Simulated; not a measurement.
# Dy2Rh4, r2SCAN: a self-consistent calculation at fixed positions

Program: an electronic-structure code (development build), plane waves with its own PAW datasets. The cell matches entry 1524290 of the Crystallography Open Database, at 0.970 times its volume per atom.

## Input

Lengths are in Å, energies in eV and positions fractional. Keys for the starting density, mixing and convergence are left out.

```yaml
crystal:
  lattice:
    - [0.0, 3.70377736, 3.70377736]
    - [3.70377736, 0.0, 3.70377736]
    - [3.70377736, 3.70377736, 0.0]
  atoms:
    - { symbol: Dy, position: [0.0, 0.0, 0.0], spin: 5.0 }
    - { symbol: Dy, position: [0.25, 0.25, 0.25], spin: 5.0 }
    - { symbol: Rh, position: [0.625, 0.625, 0.625], spin: 1.0 }
    - { symbol: Rh, position: [0.125, 0.625, 0.625], spin: 1.0 }
    - { symbol: Rh, position: [0.625, 0.625, 0.125], spin: 1.0 }
    - { symbol: Rh, position: [0.625, 0.125, 0.625], spin: 1.0 }
kpoints:
  mp_grid: { grid: [4, 4, 4], shift: [0.0, 0.0, 0.0] }
magnetization:
  spin_polarized: true
scf:
  occupations: { method: fermi_dirac }
hamiltonian:
  pseudopotentials: { kind: paw }
  xc: r2scan
basis:
  ecutwfc: 500
```

## Result

- Free energy: -46901.8382 eV per cell, -7816.9730 eV per atom (its zero depends on the PAW datasets)
- Energy extrapolated to zero smearing: -46901.7423 eV per cell
- Valence electrons: 108
- k-points at the start of the run: 36 (the crystal's symmetry wasn't imposed)
- Spin: collinear
- Total spin moment of the cell: about 9.8 μB

Electrons near each atom are the smooth valence density's integral over a sphere (radii in Å: Dy 1.40, Rh 1.40). The spheres may overlap, only waves up to 11 Å⁻¹ are summed, and the values aren't ionic charges. The spin moments are the program's own, from other spheres that don't overlap.

| Atom | Electrons | Spin moment, μB |
|---|---|---|
| Dy 1 | 17.89 | 4.93 |
| Dy 2 | 17.89 | 4.93 |
| Rh 3 | 16.52 | -0.05 |
| Rh 4 | 16.53 | -0.06 |
| Rh 5 | 16.52 | -0.05 |
| Rh 6 | 16.52 | -0.05 |

Long-wave Fourier components of the smooth valence density, as its integral over the cell times exp(-iG·r), in electrons:

| h k l | d, Å | Re | Im |
|---|---|---|---|
| 0 0 1 | 4.277 | -3.59 | 3.60 |
| 0 1 0 | 4.277 | -3.59 | 3.59 |
| 1 0 0 | 4.277 | -3.59 | 3.59 |
| 1 1 1 | 4.277 | -3.60 | -3.59 |
| 1 2 1 | 2.619 | 22.4 | 0.00 |
| 2 1 1 | 2.619 | 22.4 | 0.00 |
| 0 1 -1 | 2.619 | 22.4 | 0.00 |
| 1 0 -1 | 2.619 | 22.4 | 0.00 |
| 1 1 2 | 2.619 | 22.4 | 0.01 |
| 1 -1 0 | 2.619 | 22.4 | 0.00 |
| 0 1 2 | 2.233 | 20.8 | 20.8 |
| 0 2 1 | 2.233 | 20.8 | 20.8 |
| 1 0 2 | 2.233 | 20.8 | 20.8 |
| 1 1 -1 | 2.233 | 20.8 | -20.8 |

This state isn't known to be the ground state. An open f shell has many self-consistent states, and a run often ends in a higher one.
